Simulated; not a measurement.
# S6PdTa2, PBE: a self-consistent calculation at fixed positions

Program: an electronic-structure code (development build), plane waves with its own PAW datasets. The cell is strained, with displaced atoms. It was generated, and needn't be a real material.

## Input

Lengths are in Å, energies in eV and positions fractional. Keys for the starting density, mixing and convergence are left out.

```yaml
crystal:
  lattice:
    - [-0.004863, 3.268121, 0.002357]
    - [5.879028, -1.64282, -0.000659]
    - [-1.571332, 1.629926, -8.976006]
  atoms:
    - { symbol: S, position: [0.042752, 0.790804, 0.736317] }
    - { symbol: S, position: [0.961248, 0.222108, 0.246667] }
    - { symbol: Pd, position: [0.98225, 0.996032, 0.988244] }
    - { symbol: S, position: [0.858785, 0.700123, 0.101615] }
    - { symbol: S, position: [0.23691, 0.313794, 0.875195] }
    - { symbol: Ta, position: [0.264134, 0.897994, 0.278602] }
    - { symbol: Ta, position: [0.736241, 0.06776, 0.699653] }
    - { symbol: S, position: [0.24263, 0.193463, 0.545565] }
    - { symbol: S, position: [0.604768, 0.770535, 0.484466] }
kpoints:
  mp_grid: { grid: [6, 3, 2], shift: [0.5, 0.5, 0.0] }
magnetization:
  spin_polarized: false
scf:
  occupations: { method: fermi_dirac }
  lower_state_search: "off"
hamiltonian:
  pseudopotentials: { kind: paw }
  xc: pbe
basis:
  ecutwfc: 420
```

## Result

- Free energy: -32254.4458 eV per cell, -3583.8273 eV per atom (its zero depends on the PAW datasets)
- Energy extrapolated to zero smearing: -32254.4290 eV per cell
- Valence electrons: 80
- k-points at the start of the run: 18
- Spin: not polarised

Electrons near each atom are the smooth valence density's integral over a sphere (radii in Å: S 1.32, Pd 1.40, Ta 1.40). The spheres may overlap, only waves up to 11 Å⁻¹ are summed, and the values aren't ionic charges.

| Atom | Electrons |
|---|---|
| S 1 | 5.56 |
| S 2 | 5.28 |
| Pd 3 | 17.58 |
| S 4 | 5.67 |
| S 5 | 5.44 |
| Ta 6 | 11.19 |
| Ta 7 | 11.82 |
| S 8 | 5.71 |
| S 9 | 5.41 |

Long-wave Fourier components of the smooth valence density, as its integral over the cell times exp(-iG·r), in electrons:

| h k l | d, Å | Re | Im |
|---|---|---|---|
| 0 0 1 | 8.977 | 8.37 | 2.50 |
| 0 1 0 | 5.789 | 34.7 | 2.58 |
| 0 1 -1 | 5.298 | -1.71 | -2.05 |
| 0 1 1 | 4.523 | 14.0 | 2.33 |
| 0 0 2 | 4.489 | -1.02 | -2.23 |
| 0 1 -2 | 3.886 | 0.00 | 1.60 |
| 0 1 2 | 3.284 | 1.65 | -0.85 |
| 1 -1 1 | 3.125 | 5.56 | 1.52 |
| 1 0 0 | 3.121 | 16.0 | -0.35 |
| 1 -1 0 | 3.077 | 11.9 | 2.37 |
| 1 0 1 | 3.071 | 7.87 | 1.49 |
| 0 0 3 | 2.992 | 13.4 | 4.96 |
| 0 2 -1 | 2.905 | 4.25 | -1.00 |
| 0 2 0 | 2.894 | 4.97 | 1.57 |

This state isn't known to be the ground state.
